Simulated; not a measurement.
# Cu2F4, a composed functional: a self-consistent calculation at fixed positions

Program: an electronic-structure code (development build), plane waves with its own PAW datasets. The cell is a known structure type with other elements put in, at an estimated volume. It was generated, and needn't be a real material.

## Input

Lengths are in Å, energies in eV and positions fractional. Keys for the starting density, mixing and convergence are left out.

```yaml
crystal:
  lattice:
    - [4.793708, 0.0, 0.0]
    - [0.0, 4.793708, 0.0]
    - [0.0, 0.0, 3.243926]
  atoms:
    - { symbol: Cu, position: [0.0, 0.0, 0.0], spin: -1.0 }
    - { symbol: Cu, position: [0.5, 0.5, 0.5], spin: 1.0 }
    - { symbol: F, position: [0.3052, 0.3052, 0.0], spin: 0.0 }
    - { symbol: F, position: [0.1948, 0.8052, 0.5], spin: 0.0 }
    - { symbol: F, position: [0.6948, 0.6948, 0.0], spin: 0.0 }
    - { symbol: F, position: [0.8052, 0.1948, 0.5], spin: 0.0 }
kpoints:
  mp_grid: { grid: [4, 4, 6], shift: [0, 0, 0] }
magnetization:
  spin_polarized: true
scf:
  occupations: { method: fermi_dirac }
hamiltonian:
  pseudopotentials: { kind: paw }
  xc: { exchange: pbesol, correlation: pbesol, exx: { coeff: 0.381 } }
basis:
  ecutwfc: 420
```

## Result

- Free energy: -16421.9242 eV per cell, -2736.9874 eV per atom (its zero depends on the PAW datasets)
- Energy extrapolated to zero smearing: -16421.9242 eV per cell
- Valence electrons: 66
- k-points at the start of the run: 28
- Spin: collinear
- Total spin moment of the cell: about 0.0 μB

Electrons near each atom are the smooth valence density's integral over a sphere (radii in Å: Cu 1.40, F 0.96). The spheres may overlap, only waves up to 11 Å⁻¹ are summed, and the values aren't ionic charges. The spin moments are the program's own, from other spheres that don't overlap.

| Atom | Electrons | Spin moment, μB |
|---|---|---|
| Cu 1 | 18.23 | -0.90 |
| Cu 2 | 18.23 | 0.90 |
| F 3 | 6.77 | -0.02 |
| F 4 | 6.77 | 0.02 |
| F 5 | 6.77 | -0.02 |
| F 6 | 6.77 | 0.02 |

Long-wave Fourier components of the smooth valence density, as its integral over the cell times exp(-iG·r), in electrons:

| h k l | d, Å | Re | Im |
|---|---|---|---|
| 1 1 0 | 3.390 | 32.7 | 0.00 |
| 1 -1 0 | 3.390 | 32.7 | 0.00 |
| 0 1 1 | 2.687 | 20.2 | 0.00 |
| 0 1 -1 | 2.687 | 20.2 | 0.00 |
| 1 0 1 | 2.687 | 20.2 | 0.00 |
| 1 0 -1 | 2.687 | 20.2 | 0.00 |
| 0 2 0 | 2.397 | 11.1 | 0.00 |
| 2 0 0 | 2.397 | 11.1 | 0.00 |
| 1 1 1 | 2.344 | -16.5 | 0.00 |
| 1 1 -1 | 2.344 | -16.5 | 0.00 |
| 1 -1 1 | 2.344 | 16.5 | 0.00 |
| 1 -1 -1 | 2.344 | 16.5 | 0.00 |
| 1 2 0 | 2.144 | 10.5 | 0.00 |
| 1 -2 0 | 2.144 | -10.5 | 0.00 |

This state isn't known to be the ground state.
